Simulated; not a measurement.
# Rb2TiNaF6, HSE06: a self-consistent calculation at fixed positions

Program: an electronic-structure code (development build), plane waves with its own PAW datasets. The cell is a known structure type with other elements put in, then strained and with its atoms displaced. It was generated, and needn't be a real material.

## Input

Lengths are in Å, energies in eV and positions fractional. Keys for the starting density, mixing and convergence are left out.

```yaml
crystal:
  lattice:
    - [0.045586, 4.490753, 4.44431]
    - [4.43451, 0.06038, 4.429516]
    - [4.446111, 4.48756, 0.048779]
  atoms:
    - { symbol: Rb, position: [0.271771, 0.271034, 0.210567] }
    - { symbol: Rb, position: [0.744116, 0.738091, 0.754524] }
    - { symbol: Ti, position: [0.966959, 0.006692, 0.012044] }
    - { symbol: Na, position: [0.488151, 0.480623, 0.531914] }
    - { symbol: F, position: [0.772523, 0.187066, 0.237792] }
    - { symbol: F, position: [0.215911, 0.80253, 0.207908] }
    - { symbol: F, position: [0.217951, 0.79286, 0.777969] }
    - { symbol: F, position: [0.749175, 0.24665, 0.790181] }
    - { symbol: F, position: [0.209247, 0.262963, 0.763193] }
    - { symbol: F, position: [0.758466, 0.807318, 0.212424] }
kpoints:
  mp_grid: { grid: [2, 2, 2], shift: [0, 0, 0] }
magnetization:
  spin_polarized: false
scf:
  occupations: { method: fermi_dirac }
hamiltonian:
  pseudopotentials: { kind: paw }
  xc: hse06
basis:
  ecutwfc: 420
```

## Result

The hybrid ran on the mesh above. Its free energy and density were then corrected to a 4×4×4 mesh, by adding the change that a PBE run showed between the two meshes.

- Free energy: -15387.3054 eV per cell, -1538.7305 eV per atom (its zero depends on the PAW datasets)
- Valence electrons: 81
- k-points at the start of the run: 8
- Spin: not polarised

Electrons near each atom are the smooth valence density's integral over a sphere (radii in Å: Rb 1.40, Ti 1.40, Na 1.40, F 0.96). The spheres may overlap, only waves up to 11 Å⁻¹ are summed, and the values aren't ionic charges.

| Atom | Electrons |
|---|---|
| Rb 1 | 7.45 |
| Rb 2 | 7.45 |
| Ti 3 | 12.08 |
| Na 4 | 8.26 |
| F 5 | 6.81 |
| F 6 | 6.75 |
| F 7 | 6.76 |
| F 8 | 6.77 |
| F 9 | 6.74 |
| F 10 | 6.81 |

Long-wave Fourier components of the smooth valence density, as its integral over the cell times exp(-iG·r), in electrons:

| h k l | d, Å | Re | Im |
|---|---|---|---|
| 1 1 1 | 5.174 | 10.4 | 0.84 |
| 1 0 0 | 5.104 | 6.09 | 1.70 |
| 0 0 1 | 5.099 | 10.8 | 1.22 |
| 0 1 0 | 5.082 | 8.79 | -1.79 |
| 1 0 1 | 4.458 | 17.9 | 0.15 |
| 0 1 1 | 4.417 | 18.4 | -6.55 |
| 1 1 0 | 4.412 | 17.6 | 5.95 |
| 2 1 1 | 3.159 | 12.1 | 1.92 |
| 1 1 2 | 3.158 | 13.6 | 0.74 |
| 1 2 1 | 3.134 | 14.2 | 0.86 |
| 1 -1 0 | 3.118 | 12.9 | 2.40 |
| 0 1 -1 | 3.114 | 12.6 | 7.35 |
| 1 0 -1 | 3.110 | 11.6 | 2.63 |
| 2 1 2 | 2.706 | -1.47 | 2.11 |

This state isn't known to be the ground state.
